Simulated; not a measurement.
# Cs2Zr2Cu2Se6, r2SCAN: a self-consistent calculation at fixed positions

Program: an electronic-structure code (development build), plane waves with its own PAW datasets. The cell is strained, with displaced atoms. It was generated, and needn't be a real material.

## Input

Lengths are in Å, energies in eV and positions fractional. Keys for the starting density, mixing and convergence are left out.

```yaml
crystal:
  lattice:
    - [3.913505, -0.039603, -0.006037]
    - [2.03712, -7.960929, -0.140296]
    - [0.015799, -0.177046, -9.947067]
  atoms:
    - { symbol: Cs, position: [0.745107, 0.503531, 0.768496] }
    - { symbol: Cs, position: [0.278827, 0.480211, 0.251507] }
    - { symbol: Zr, position: [0.952263, 0.030973, 0.009216] }
    - { symbol: Zr, position: [0.953191, 0.050288, 0.511327] }
    - { symbol: Cu, position: [0.497444, 0.076417, 0.734117] }
    - { symbol: Cu, position: [0.577382, 0.949953, 0.257969] }
    - { symbol: Se, position: [0.369105, 0.227186, 0.963005] }
    - { symbol: Se, position: [0.628591, 0.751834, 0.446735] }
    - { symbol: Se, position: [0.54973, 0.792479, 0.052949] }
    - { symbol: Se, position: [0.340322, 0.259794, 0.536408] }
    - { symbol: Se, position: [0.039803, 0.929764, 0.759147] }
    - { symbol: Se, position: [0.997028, 0.135049, 0.266908] }
kpoints:
  mp_grid: { grid: [5, 3, 2], shift: [0.5, 0.5, 0.5] }
magnetization:
  spin_polarized: false
scf:
  occupations: { method: fermi_dirac }
  lower_state_search: "off"
hamiltonian:
  pseudopotentials: { kind: paw }
  xc: r2scan
basis:
  ecutwfc: 500
```

## Result

- Free energy: -65907.0823 eV per cell, -5492.2569 eV per atom (its zero depends on the PAW datasets)
- Energy extrapolated to zero smearing: -65907.0800 eV per cell
- Valence electrons: 176
- k-points at the start of the run: 15
- Spin: not polarised

Electrons near each atom are the smooth valence density's integral over a sphere (radii in Å: Cs 1.40, Zr 1.40, Cu 1.40, Se 1.40). The spheres may overlap, only waves up to 11 Å⁻¹ are summed, and the values aren't ionic charges.

| Atom | Electrons |
|---|---|
| Cs 1 | 6.69 |
| Cs 2 | 6.72 |
| Zr 3 | 10.03 |
| Zr 4 | 10.01 |
| Cu 5 | 18.93 |
| Cu 6 | 18.67 |
| Se 7 | 15.32 |
| Se 8 | 14.99 |
| Se 9 | 15.14 |
| Se 10 | 15.27 |
| Se 11 | 15.43 |
| Se 12 | 15.33 |

Long-wave Fourier components of the smooth valence density, as its integral over the cell times exp(-iG·r), in electrons:

| h k l | d, Å | Re | Im |
|---|---|---|---|
| 0 0 1 | 9.943 | -2.71 | -3.04 |
| 0 1 0 | 7.936 | 67.8 | -13.9 |
| 0 1 1 | 6.311 | 15.0 | 4.28 |
| 0 1 -1 | 6.099 | -8.38 | 1.29 |
| 0 0 2 | 4.971 | -8.30 | 2.10 |
| 0 1 2 | 4.281 | -22.5 | -2.31 |
| 0 1 -2 | 4.148 | -19.9 | 2.14 |
| 0 2 0 | 3.968 | 2.31 | -8.26 |
| 1 1 0 | 3.817 | -30.7 | -0.83 |
| 1 0 0 | 3.781 | -28.1 | 1.96 |
| 0 2 1 | 3.731 | 6.89 | 12.8 |
| 0 2 -1 | 3.642 | -2.05 | -2.71 |
| 1 1 1 | 3.577 | -12.7 | 4.26 |
| 1 1 -1 | 3.550 | 20.4 | -6.98 |

This state isn't known to be the ground state.
